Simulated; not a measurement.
# AlNSc3, r2SCAN: a self-consistent calculation at fixed positions

Program: an electronic-structure code (development build), plane waves with its own PAW datasets. The cell is a known structure type with other elements put in, at an estimated volume. It was generated, and needn't be a real material.

## Input

Lengths are in Å, energies in eV and positions fractional. Keys for the starting density, mixing and convergence are left out.

```yaml
crystal:
  lattice:
    - [4.315897, 0.0, 0.0]
    - [0.0, 4.315897, 0.0]
    - [0.0, 0.0, 4.315897]
  atoms:
    - { symbol: Al, position: [0.0, 0.0, 0.0] }
    - { symbol: "N", position: [0.5, 0.5, 0.5] }
    - { symbol: Sc, position: [0.5, 0.5, 0.0] }
    - { symbol: Sc, position: [0.0, 0.5, 0.5] }
    - { symbol: Sc, position: [0.5, 0.0, 0.5] }
kpoints:
  mp_grid: { grid: [4, 4, 4], shift: [0.5, 0.5, 0.5] }
magnetization:
  spin_polarized: false
scf:
  occupations: { method: fermi_dirac }
  lower_state_search: "off"
hamiltonian:
  pseudopotentials: { kind: paw }
  xc: r2scan
basis:
  ecutwfc: 500
```

## Result

- Free energy: -7352.9335 eV per cell, -1470.5867 eV per atom (its zero depends on the PAW datasets)
- Energy extrapolated to zero smearing: -7352.8843 eV per cell
- Valence electrons: 41
- k-points at the start of the run: 4
- Spin: not polarised

Electrons near each atom are the smooth valence density's integral over a sphere (radii in Å: Al 1.40, N 1.02, Sc 1.40). The spheres may overlap, only waves up to 11 Å⁻¹ are summed, and the values aren't ionic charges.

| Atom | Electrons |
|---|---|
| Al 1 | 2.16 |
| N 2 | 5.08 |
| Sc 3 | 9.83 |
| Sc 4 | 9.83 |
| Sc 5 | 9.83 |

Long-wave Fourier components of the smooth valence density, as its integral over the cell times exp(-iG·r), in electrons:

| h k l | d, Å | Re | Im |
|---|---|---|---|
| 0 0 1 | 4.316 | -10.9 | 0.00 |
| 0 1 0 | 4.316 | -10.9 | 0.00 |
| 1 0 0 | 4.316 | -10.9 | 0.00 |
| 0 1 1 | 3.052 | -2.30 | 0.00 |
| 0 1 -1 | 3.052 | -2.30 | 0.00 |
| 1 0 1 | 3.052 | -2.30 | 0.00 |
| 1 0 -1 | 3.052 | -2.30 | 0.00 |
| 1 1 0 | 3.052 | -2.30 | 0.00 |
| 1 -1 0 | 3.052 | -2.30 | 0.00 |
| 1 1 1 | 2.492 | 13.0 | 0.00 |
| 1 1 -1 | 2.492 | 13.0 | 0.00 |
| 1 -1 1 | 2.492 | 13.0 | 0.00 |
| 1 -1 -1 | 2.492 | 13.0 | 0.00 |
| 0 0 2 | 2.158 | 15.9 | 0.00 |

This state isn't known to be the ground state.
